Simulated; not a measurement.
# AsSe, a composed functional: a self-consistent calculation at fixed positions

Program: an electronic-structure code (development build), plane waves with its own PAW datasets. The cell is a known structure type with other elements put in, then strained and with its atoms displaced. It was generated, and needn't be a real material.

## Input

Lengths are in Å, energies in eV and positions fractional. Keys for the starting density, mixing and convergence are left out.

```yaml
crystal:
  lattice:
    - [-0.024628, 2.826283, 2.962523]
    - [2.901612, 0.042342, 2.895552]
    - [2.914858, 2.772559, 0.029096]
  atoms:
    - { symbol: As, position: [0.007629, 0.972148, 0.997068] }
    - { symbol: Se, position: [0.533794, 0.474717, 0.37031] }
kpoints:
  mp_grid: { grid: [5, 6, 6], shift: [0.0, 0.5, 0.5] }
magnetization:
  spin_polarized: false
scf:
  occupations: { method: fermi_dirac }
  lower_state_search: "off"
hamiltonian:
  pseudopotentials: { kind: paw }
  xc: { exchange: r2scan, correlation: pbe }
basis:
  ecutwfc: 500
```

## Result

- Free energy: -10340.8945 eV per cell, -5170.4472 eV per atom (its zero depends on the PAW datasets)
- Energy extrapolated to zero smearing: -10340.8763 eV per cell
- Valence electrons: 31
- k-points at the start of the run: 90
- Spin: not polarised

Electrons near each atom are the smooth valence density's integral over a sphere (radii in Å: As 1.40, Se 1.40). The spheres may overlap, only waves up to 11 Å⁻¹ are summed, and the values aren't ionic charges.

| Atom | Electrons |
|---|---|
| As 1 | 13.77 |
| Se 2 | 14.89 |

Long-wave Fourier components of the smooth valence density, as its integral over the cell times exp(-iG·r), in electrons:

| h k l | d, Å | Re | Im |
|---|---|---|---|
| 1 0 0 | 3.369 | -0.66 | 1.93 |
| 1 1 1 | 3.332 | 2.15 | -6.40 |
| 0 0 1 | 3.284 | 2.66 | -8.09 |
| 0 1 0 | 3.265 | -0.90 | 0.02 |
| 0 1 1 | 2.920 | 15.6 | 10.7 |
| 1 1 0 | 2.913 | 20.2 | 0.66 |
| 1 0 1 | 2.777 | 18.0 | 5.59 |
| 1 0 -1 | 2.076 | 11.5 | -7.37 |
| 1 2 1 | 2.049 | 11.8 | 8.64 |
| 2 1 1 | 2.045 | 14.0 | 4.86 |
| 1 -1 0 | 2.016 | 14.4 | -4.45 |
| 1 1 2 | 2.009 | 6.99 | 8.93 |
| 0 1 -1 | 1.977 | 13.0 | -3.57 |
| 2 1 0 | 1.773 | -0.35 | 2.28 |

This state isn't known to be the ground state.
